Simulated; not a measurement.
# I2O2Cl2, PBE: a self-consistent calculation at fixed positions

Program: an electronic-structure code (development build), plane waves with its own PAW datasets. The cell is strained, with displaced atoms. It was generated, and needn't be a real material.

## Input

Lengths are in Å, energies in eV and positions fractional. Keys for the starting density, mixing and convergence are left out.

```yaml
crystal:
  lattice:
    - [4.19202, -0.153914, 0.111132]
    - [-0.133392, 3.398933, 0.049626]
    - [0.220897, 0.113817, 8.284499]
  atoms:
    - { symbol: I, position: [0.005994, 0.501605, 0.125379] }
    - { symbol: I, position: [0.489273, 0.014672, 0.879044] }
    - { symbol: O, position: [0.989778, 0.9983, 0.972914] }
    - { symbol: O, position: [0.497121, 0.495255, 0.032644] }
    - { symbol: Cl, position: [0.998343, 0.99527, 0.346959] }
    - { symbol: Cl, position: [0.496713, 0.506538, 0.655369] }
kpoints:
  mp_grid: { grid: [4, 5, 2], shift: [0.0, 0.5, 0.0] }
magnetization:
  spin_polarized: false
scf:
  occupations: { method: cold, width: 0.0702 }
  lower_state_search: "off"
hamiltonian:
  pseudopotentials: { kind: paw }
  xc: pbe
total_charge: -1
basis:
  ecutwfc: 420
```

## Result

- Free energy: -18299.4994 eV per cell, -3049.9166 eV per atom (its zero depends on the PAW datasets)
- Energy extrapolated to zero smearing: -18299.4978 eV per cell
- Valence electrons: 61
- k-points at the start of the run: 22
- Spin: not polarised

Electrons near each atom are the smooth valence density's integral over a sphere (radii in Å: I 1.40, O 0.95, Cl 1.28). The spheres may overlap, only waves up to 11 Å⁻¹ are summed, and the values aren't ionic charges.

| Atom | Electrons |
|---|---|
| I 1 | 15.46 |
| I 2 | 15.44 |
| O 3 | 5.75 |
| O 4 | 5.75 |
| Cl 5 | 6.37 |
| Cl 6 | 6.36 |

Long-wave Fourier components of the smooth valence density, as its integral over the cell times exp(-iG·r), in electrons:

| h k l | d, Å | Re | Im |
|---|---|---|---|
| 0 0 1 | 8.273 | 26.3 | -0.45 |
| 1 0 0 | 4.178 | 0.01 | -1.11 |
| 0 0 2 | 4.136 | 6.55 | -0.29 |
| 1 0 1 | 3.814 | 0.02 | -22.9 |
| 1 0 -1 | 3.650 | -0.51 | 21.0 |
| 0 1 0 | 3.391 | -0.04 | -0.70 |
| 0 1 1 | 3.172 | 0.83 | 9.33 |
| 0 1 -1 | 3.103 | -0.49 | -10.9 |
| 1 0 2 | 3.023 | -0.29 | -10.0 |
| 1 0 -2 | 2.862 | -0.41 | 10.1 |
| 0 0 3 | 2.758 | 0.35 | 0.03 |
| 1 -1 0 | 2.738 | -4.11 | -0.91 |
| 0 1 2 | 2.663 | 1.57 | 26.3 |
| 1 -1 1 | 2.607 | -6.99 | -0.61 |

This state isn't known to be the ground state.
